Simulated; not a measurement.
# Cd4Ni12Fe4, a composed functional: a self-consistent calculation at fixed positions

Program: an electronic-structure code (development build), plane waves with its own PAW datasets. The cell is disordered. It was generated, and needn't be a real material.

## Input

Lengths are in Å, energies in eV and positions fractional. Keys for the starting density, mixing and convergence are left out.

```yaml
crystal:
  lattice:
    - [6.249643, -0.485815, -0.418597]
    - [-0.172396, 5.44156, 0.808321]
    - [0.328653, -0.260315, 7.334972]
  atoms:
    - { symbol: Cd, position: [0.868737, 0.462324, 0.738994] }
    - { symbol: Cd, position: [0.08271, 0.000984, 0.563098] }
    - { symbol: Cd, position: [0.716778, 0.629503, 0.442291] }
    - { symbol: Cd, position: [0.518419, 0.210544, 0.076553] }
    - { symbol: Ni, position: [0.754603, 0.238104, 0.336422] }
    - { symbol: Ni, position: [0.639636, 0.630516, 0.955075] }
    - { symbol: Ni, position: [0.22938, 0.621929, 0.657253] }
    - { symbol: Ni, position: [0.347961, 0.896619, 0.856781] }
    - { symbol: Ni, position: [0.986627, 0.809731, 0.896554] }
    - { symbol: Ni, position: [0.895601, 0.27555, 0.047805] }
    - { symbol: Ni, position: [0.208939, 0.529292, 0.005636] }
    - { symbol: Ni, position: [0.5681, 0.96635, 0.551284] }
    - { symbol: Ni, position: [0.136433, 0.205405, 0.836682] }
    - { symbol: Ni, position: [0.912937, 0.891017, 0.211487] }
    - { symbol: Ni, position: [0.072013, 0.450284, 0.412868] }
    - { symbol: Ni, position: [0.183307, 0.194369, 0.219503] }
    - { symbol: Fe, position: [0.41203, 0.317102, 0.44423] }
    - { symbol: Fe, position: [0.706903, 0.04445, 0.837492] }
    - { symbol: Fe, position: [0.442754, 0.771004, 0.18076] }
    - { symbol: Fe, position: [0.483136, 0.360147, 0.754712] }
kpoints:
  mp_grid: { grid: [3, 4, 3], shift: [0.0, 0.5, 0.5] }
magnetization:
  spin_polarized: false
scf:
  occupations: { method: fermi_dirac }
  lower_state_search: "off"
hamiltonian:
  pseudopotentials: { kind: paw }
  xc: { exchange: { b88: 0.63, rpw86: 0.37 }, correlation: pbe }
basis:
  ecutwfc: 420
```

## Result

- Free energy: -121357.5117 eV per cell, -6067.8756 eV per atom (its zero depends on the PAW datasets)
- Energy extrapolated to zero smearing: -121356.8730 eV per cell
- Valence electrons: 360
- k-points at the start of the run: 18
- Spin: not polarised

Electrons near each atom are the smooth valence density's integral over a sphere (radii in Å: Cd 1.40, Ni 1.38, Fe 1.40). The spheres may overlap, only waves up to 11 Å⁻¹ are summed, and the values aren't ionic charges.

| Atom | Electrons |
|---|---|
| Cd 1 | 19.54 |
| Cd 2 | 19.06 |
| Cd 3 | 19.34 |
| Cd 4 | 19.48 |
| Ni 5 | 18.03 |
| Ni 6 | 18.04 |
| Ni 7 | 18.07 |
| Ni 8 | 18.20 |
| Ni 9 | 18.20 |
| Ni 10 | 18.35 |
| Ni 11 | 18.13 |
| Ni 12 | 17.77 |
| Ni 13 | 18.33 |
| Ni 14 | 17.73 |
| Ni 15 | 17.88 |
| Ni 16 | 18.14 |
| Fe 17 | 16.03 |
| Fe 18 | 16.24 |
| Fe 19 | 15.57 |
| Fe 20 | 16.19 |

Long-wave Fourier components of the smooth valence density, as its integral over the cell times exp(-iG·r), in electrons:

| h k l | d, Å | Re | Im |
|---|---|---|---|
| 0 0 1 | 7.302 | 22.4 | 19.7 |
| 1 0 0 | 6.239 | 9.92 | -1.16 |
| 0 1 0 | 5.434 | -4.73 | -25.7 |
| 1 0 -1 | 4.758 | -13.5 | -2.44 |
| 1 0 1 | 4.728 | 15.2 | -4.26 |
| 0 1 1 | 4.606 | -12.7 | -2.77 |
| 1 -1 0 | 4.355 | -0.61 | 7.84 |
| 0 1 -1 | 4.149 | 26.0 | 5.89 |
| 1 -1 -1 | 3.901 | -17.0 | 24.9 |
| 1 1 0 | 3.881 | -7.16 | 0.72 |
| 0 0 2 | 3.651 | 11.0 | 26.9 |
| 1 -1 1 | 3.598 | 12.3 | -8.45 |
| 1 1 1 | 3.536 | 12.8 | -0.19 |
| 1 1 -1 | 3.327 | 14.6 | -7.38 |

This state isn't known to be the ground state.
